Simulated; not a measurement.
# IBiMg3, a composed functional: a self-consistent calculation at fixed positions

Program: an electronic-structure code (development build), plane waves with its own PAW datasets. The cell is a known structure type with other elements put in, at an estimated volume. It was generated, and needn't be a real material.

## Input

Lengths are in Å, energies in eV and positions fractional. Keys for the starting density, mixing and convergence are left out.

```yaml
crystal:
  lattice:
    - [4.92447, 0.0, 0.0]
    - [0.0, 4.92447, 0.0]
    - [0.0, 0.0, 4.92447]
  atoms:
    - { symbol: I, position: [0.5, 0.5, 0.5] }
    - { symbol: Bi, position: [0.0, 0.0, 0.0] }
    - { symbol: Mg, position: [0.0, 0.5, 0.5] }
    - { symbol: Mg, position: [0.5, 0.0, 0.5] }
    - { symbol: Mg, position: [0.5, 0.5, 0.0] }
kpoints:
  mp_grid: { grid: [4, 4, 4], shift: [0.5, 0.5, 0.5] }
magnetization:
  spin_polarized: false
scf:
  occupations: { method: fermi_dirac }
  lower_state_search: "off"
hamiltonian:
  pseudopotentials: { kind: paw }
  xc: { exchange: b88, correlation: vwn5 }
basis:
  ecutwfc: 420
```

## Result

- Free energy: -25946.9396 eV per cell, -5189.3879 eV per atom (its zero depends on the PAW datasets)
- Energy extrapolated to zero smearing: -25946.9119 eV per cell
- Valence electrons: 62
- k-points at the start of the run: 4
- Spin: not polarised

Electrons near each atom are the smooth valence density's integral over a sphere (radii in Å: I 1.40, Bi 1.40, Mg 1.40). The spheres may overlap, only waves up to 11 Å⁻¹ are summed, and the values aren't ionic charges.

| Atom | Electrons |
|---|---|
| I 1 | 15.66 |
| Bi 2 | 12.85 |
| Mg 3 | 9.21 |
| Mg 4 | 9.21 |
| Mg 5 | 9.21 |

Long-wave Fourier components of the smooth valence density, as its integral over the cell times exp(-iG·r), in electrons:

| h k l | d, Å | Re | Im |
|---|---|---|---|
| 0 0 1 | 4.925 | -10.4 | 0.00 |
| 0 1 0 | 4.925 | -10.4 | 0.00 |
| 1 0 0 | 4.925 | -10.4 | 0.00 |
| 0 1 1 | 3.482 | 13.0 | 0.00 |
| 0 1 -1 | 3.482 | 13.0 | 0.00 |
| 1 0 1 | 3.482 | 13.0 | 0.00 |
| 1 0 -1 | 3.482 | 13.0 | 0.00 |
| 1 1 0 | 3.482 | 13.0 | 0.00 |
| 1 -1 0 | 3.482 | 13.0 | 0.00 |
| 1 1 1 | 2.843 | 18.5 | 0.00 |
| 1 1 -1 | 2.843 | 18.5 | 0.00 |
| 1 -1 1 | 2.843 | 18.5 | 0.00 |
| 1 -1 -1 | 2.843 | 18.5 | 0.00 |
| 0 0 2 | 2.462 | 34.0 | 0.00 |

This state isn't known to be the ground state.
